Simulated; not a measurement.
# Bi2O9PbNb2, BLYP: a self-consistent calculation at fixed positions

Program: an electronic-structure code (development build), plane waves with its own PAW datasets. The cell is strained, with displaced atoms. It was generated, and needn't be a real material.

## Input

Lengths are in Å, energies in eV and positions fractional. Keys for the starting density, mixing and convergence are left out.

```yaml
crystal:
  lattice:
    - [-2.679098, 2.698656, 0.069622]
    - [2.905175, 0.548622, 12.984616]
    - [2.822205, 2.841477, 0.136104]
  atoms:
    - { symbol: Bi, position: [0.207331, 0.406224, 0.785159] }
    - { symbol: Bi, position: [0.79912, 0.596862, 0.198252] }
    - { symbol: O, position: [0.251332, 0.500401, 0.246882] }
    - { symbol: O, position: [0.510505, 0.998855, 0.496361] }
    - { symbol: Pb, position: [0.990911, 0.997591, 0.006085] }
    - { symbol: O, position: [0.084476, 0.174566, 0.408943] }
    - { symbol: O, position: [0.412662, 0.824848, 0.081085] }
    - { symbol: Nb, position: [0.414784, 0.825268, 0.583502] }
    - { symbol: Nb, position: [0.59051, 0.176379, 0.421208] }
    - { symbol: O, position: [0.328166, 0.644504, 0.672079] }
    - { symbol: O, position: [0.677719, 0.353216, 0.323179] }
    - { symbol: O, position: [0.911041, 0.824398, 0.595319] }
    - { symbol: O, position: [0.588634, 0.17695, 0.909777] }
    - { symbol: O, position: [0.740636, 0.496382, 0.752735] }
kpoints:
  mp_grid: { grid: [5, 2, 5], shift: [0.5, 0.5, 0.5] }
magnetization:
  spin_polarized: false
scf:
  occupations: { method: fermi_dirac }
  lower_state_search: "off"
hamiltonian:
  pseudopotentials: { kind: paw }
  xc: blyp
basis:
  ecutwfc: 420
```

## Result

- Free energy: -51041.7200 eV per cell, -3645.8371 eV per atom (its zero depends on the PAW datasets)
- Energy extrapolated to zero smearing: -51041.6970 eV per cell
- Valence electrons: 124
- k-points at the start of the run: 25
- Spin: not polarised

Electrons near each atom are the smooth valence density's integral over a sphere (radii in Å: Bi 1.40, O 0.95, Pb 1.40, Nb 1.40). The spheres may overlap, only waves up to 11 Å⁻¹ are summed, and the values aren't ionic charges.

| Atom | Electrons |
|---|---|
| Bi 1 | 12.65 |
| Bi 2 | 12.59 |
| O 3 | 5.69 |
| O 4 | 5.61 |
| Pb 5 | 11.76 |
| O 6 | 5.84 |
| O 7 | 5.73 |
| Nb 8 | 11.83 |
| Nb 9 | 11.83 |
| O 10 | 5.48 |
| O 11 | 5.49 |
| O 12 | 5.84 |
| O 13 | 5.73 |
| O 14 | 5.69 |

Long-wave Fourier components of the smooth valence density, as its integral over the cell times exp(-iG·r), in electrons:

| h k l | d, Å | Re | Im |
|---|---|---|---|
| 0 1 0 | 12.922 | -1.71 | 0.22 |
| 0 2 0 | 6.461 | 8.64 | 0.62 |
| 0 3 0 | 4.308 | -19.2 | 0.67 |
| 0 1 1 | 3.992 | -8.23 | 0.37 |
| 0 0 1 | 3.911 | -9.42 | 0.34 |
| 1 0 0 | 3.780 | -9.38 | 1.20 |
| 1 -1 0 | 3.741 | -8.16 | 1.05 |
| 0 2 1 | 3.725 | -0.03 | -0.53 |
| 0 1 -1 | 3.535 | 0.14 | 1.35 |
| 1 1 0 | 3.524 | 1.10 | 1.17 |
| 1 -2 0 | 3.433 | 0.18 | 0.30 |
| 0 3 1 | 3.272 | 26.5 | -0.58 |
| 0 4 0 | 3.231 | -8.40 | 1.36 |
| 1 2 0 | 3.115 | 24.6 | -0.38 |

This state isn't known to be the ground state.
